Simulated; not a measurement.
# TiCl2, B3LYP: a self-consistent calculation at fixed positions

Program: an electronic-structure code (development build), plane waves with its own PAW datasets. The cell is a known structure type with other elements put in, at an estimated volume. It was generated, and needn't be a real material.

## Input

Lengths are in Å, energies in eV and positions fractional. Keys for the starting density, mixing and convergence are left out.

```yaml
crystal:
  lattice:
    - [5.98329, 0.0, 0.0]
    - [-1.144547, 3.519423, 0.0]
    - [0.0, -1.945818, 3.148036]
  atoms:
    - { symbol: Ti, position: [0.0, 0.0, 0.0], spin: 1.0 }
    - { symbol: Cl, position: [0.75, 0.5, 0.25] }
    - { symbol: Cl, position: [0.25, 0.5, 0.75] }
kpoints:
  mp_grid: { grid: [3, 6, 6], shift: [0, 0, 0] }
magnetization:
  spin_polarized: true
scf:
  occupations: { method: fermi_dirac }
hamiltonian:
  pseudopotentials: { kind: paw }
  xc: b3lyp
basis:
  ecutwfc: 420
```

## Result

- Free energy: -4679.9060 eV per cell, -1559.9687 eV per atom (its zero depends on the PAW datasets)
- Energy extrapolated to zero smearing: -4679.9060 eV per cell
- Valence electrons: 26
- k-points at the start of the run: 34
- Spin: collinear
- Total spin moment of the cell: about 2.0 μB

Electrons near each atom are the smooth valence density's integral over a sphere (radii in Å: Ti 1.40, Cl 1.28). The spheres may overlap, only waves up to 11 Å⁻¹ are summed, and the values aren't ionic charges. The spin moments are the program's own, from other spheres that don't overlap.

| Atom | Electrons | Spin moment, μB |
|---|---|---|
| Ti 1 | 10.76 | 1.57 |
| Cl 2 | 6.31 | 0.02 |
| Cl 3 | 6.31 | 0.02 |

Long-wave Fourier components of the smooth valence density, as its integral over the cell times exp(-iG·r), in electrons:

| h k l | d, Å | Re | Im |
|---|---|---|---|
| 1 0 0 | 5.589 | 10.0 | 0.00 |
| 0 0 1 | 3.148 | 7.53 | 0.00 |
| 1 -1 0 | 3.148 | 7.53 | 0.00 |
| 0 1 -1 | 3.148 | 7.53 | 0.00 |
| 1 0 -1 | 2.994 | 0.26 | 0.00 |
| 1 -1 1 | 2.994 | 0.26 | 0.00 |
| 0 1 0 | 2.994 | 0.26 | 0.00 |
| 2 0 0 | 2.794 | 0.72 | 0.00 |
| 1 0 1 | 2.546 | 11.8 | 0.00 |
| 1 1 -1 | 2.546 | 11.8 | 0.00 |
| 2 -1 0 | 2.546 | 11.8 | 0.00 |
| 1 1 0 | 2.317 | 5.83 | 0.00 |
| 2 0 -1 | 2.317 | 5.83 | 0.00 |
| 2 -1 1 | 2.317 | 5.83 | 0.00 |

This state isn't known to be the ground state.
